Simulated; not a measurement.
# Ga2Mo5, PBE with spin-orbit coupling: a self-consistent calculation at fixed positions

Program: an electronic-structure code (development build), plane waves with its own PAW datasets. The cell is a crystal's, with a point defect. It was generated, and needn't be a real material.

## Input

Lengths are in Å, energies in eV and positions fractional. Keys for the starting density, mixing and convergence are left out.

```yaml
crystal:
  lattice:
    - [5.006325, 0.014712, 0.073562]
    - [0.014712, 4.987714, -0.102187]
    - [0.073562, -0.102187, 4.960425]
  atoms:
    - { symbol: Ga, position: [0.079334, 0.955894, 0.982064] }
    - { symbol: Ga, position: [0.551291, 0.533996, 0.453232] }
    - { symbol: Mo, position: [0.252239, 0.044364, 0.535265], spin: 2, spin_axis: [0.01483, -0.02059, 0.99968] }
    - { symbol: Mo, position: [0.472101, 0.750214, 0.004441], spin: 2, spin_axis: [0.01483, -0.02059, 0.99968] }
    - { symbol: Mo, position: [0.73025, 0.021994, 0.554764], spin: 2, spin_axis: [0.01483, -0.02059, 0.99968] }
    - { symbol: Mo, position: [0.555195, 0.223225, 0.962046], spin: 2, spin_axis: [0.01483, -0.02059, 0.99968] }
    - { symbol: Mo, position: [0.942191, 0.462253, 0.258815], spin: 2, spin_axis: [0.01483, -0.02059, 0.99968] }
kpoints:
  mp_grid: { grid: [4, 4, 4], shift: [0.0, 0.0, 0.5] }
magnetization:
  noncollinear: true
  spin_orbit: true
scf:
  occupations: { method: fermi_dirac, width: 0.0243 }
hamiltonian:
  pseudopotentials: { kind: paw_fr }
  xc: pbe
basis:
  ecutwfc: 420
```

## Result

- Free energy: -32345.8828 eV per cell, -4620.8404 eV per atom (its zero depends on the PAW datasets)
- Energy extrapolated to zero smearing: -32345.8768 eV per cell
- Valence electrons: 96
- k-points at the start of the run: 64
- Spin: spinor wavefunctions, with every site's spin moment under 0.01 μB

Electrons near each atom are the smooth valence density's integral over a sphere (radii in Å: Ga 1.40, Mo 1.40). The spheres may overlap, only waves up to 11 Å⁻¹ are summed, and the values aren't ionic charges.

| Atom | Electrons |
|---|---|
| Ga 1 | 12.65 |
| Ga 2 | 12.73 |
| Mo 3 | 12.84 |
| Mo 4 | 12.97 |
| Mo 5 | 13.04 |
| Mo 6 | 13.03 |
| Mo 7 | 12.63 |

Long-wave Fourier components of the smooth valence density, as its integral over the cell times exp(-iG·r), in electrons:

| h k l | d, Å | Re | Im |
|---|---|---|---|
| 1 0 0 | 5.005 | -13.3 | 3.91 |
| 0 1 0 | 4.984 | 12.6 | -1.59 |
| 0 0 1 | 4.956 | 0.40 | -4.50 |
| 0 1 -1 | 3.589 | 2.30 | -13.2 |
| 1 0 1 | 3.575 | 4.07 | -13.0 |
| 1 1 0 | 3.544 | 11.4 | -12.0 |
| 1 -1 0 | 3.520 | 1.79 | -8.12 |
| 1 0 -1 | 3.470 | -1.52 | 0.53 |
| 0 1 1 | 3.444 | 5.46 | 22.2 |
| 1 -1 1 | 2.940 | -6.46 | 0.40 |
| 1 1 -1 | 2.894 | 14.5 | -2.20 |
| 1 1 1 | 2.871 | -2.05 | 6.89 |
| 1 -1 -1 | 2.804 | -6.90 | -7.98 |
| 2 0 0 | 2.502 | 13.8 | -10.9 |

This state isn't known to be the ground state.
